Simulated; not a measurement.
# Rh4Pr2, PBE: a self-consistent calculation at fixed positions

Program: an electronic-structure code (development build), plane waves with its own PAW datasets. The cell is strained, with displaced atoms. It was generated, and needn't be a real material.

## Input

Lengths are in Å, energies in eV and positions fractional. Keys for the starting density, mixing and convergence are left out.

```yaml
crystal:
  lattice:
    - [-0.000432, 3.805173, 3.809607]
    - [3.784281, 0.011244, 3.797931]
    - [3.796506, 3.805722, -0.000981]
  atoms:
    - { symbol: Rh, position: [0.61784, 0.642222, 0.645648] }
    - { symbol: Rh, position: [0.093486, 0.6324, 0.638537] }
    - { symbol: Rh, position: [0.616292, 0.642208, 0.143187] }
    - { symbol: Rh, position: [0.649959, 0.061669, 0.63221] }
    - { symbol: Pr, position: [0.959238, 0.032513, 0.991917] }
    - { symbol: Pr, position: [0.229162, 0.242462, 0.261381] }
kpoints:
  mp_grid: { grid: [4, 4, 4], shift: [0.5, 0.0, 0.5] }
magnetization:
  spin_polarized: true
scf:
  occupations: { method: fermi_dirac, width: 0.0338 }
hamiltonian:
  pseudopotentials: { kind: paw }
  xc: pbe
basis:
  ecutwfc: 420
```

## Result

- Free energy: -39483.3978 eV per cell, -6580.5663 eV per atom (its zero depends on the PAW datasets)
- Energy extrapolated to zero smearing: -39483.3747 eV per cell
- Valence electrons: 94
- k-points at the start of the run: 32
- Spin: collinear
- Total spin moment of the cell: about 3.8 μB

Electrons near each atom are the smooth valence density's integral over a sphere (radii in Å: Rh 1.40, Pr 1.40). The spheres may overlap, only waves up to 11 Å⁻¹ are summed, and the values aren't ionic charges. The spin moments are the program's own, from other spheres that don't overlap.

| Atom | Electrons | Spin moment, μB |
|---|---|---|
| Rh 1 | 16.53 | -0.14 |
| Rh 2 | 16.49 | -0.14 |
| Rh 3 | 16.38 | -0.14 |
| Rh 4 | 16.63 | -0.15 |
| Pr 5 | 10.60 | 1.98 |
| Pr 6 | 10.56 | 2.00 |

Long-wave Fourier components of the smooth valence density, as its integral over the cell times exp(-iG·r), in electrons:

| h k l | d, Å | Re | Im |
|---|---|---|---|
| 0 0 1 | 4.391 | -9.85 | 12.5 |
| 1 0 0 | 4.390 | -7.48 | 15.4 |
| 1 1 1 | 4.390 | -8.78 | -12.4 |
| 0 1 0 | 4.372 | -4.91 | 15.8 |
| 1 1 0 | 3.804 | -6.28 | -1.43 |
| 1 0 1 | 3.800 | -4.61 | 2.06 |
| 0 1 1 | 3.791 | -6.27 | -1.59 |
| 2 1 1 | 2.692 | 9.28 | 0.95 |
| 1 0 -1 | 2.690 | 9.45 | -1.84 |
| 1 1 2 | 2.688 | 10.0 | 7.96 |
| 0 1 -1 | 2.685 | 10.0 | -4.26 |
| 1 2 1 | 2.681 | 10.9 | -4.73 |
| 1 -1 0 | 2.679 | 10.3 | 8.27 |
| 2 1 0 | 2.296 | 12.0 | 16.9 |

This state isn't known to be the ground state. An open f shell has many self-consistent states, and a run often ends in a higher one.
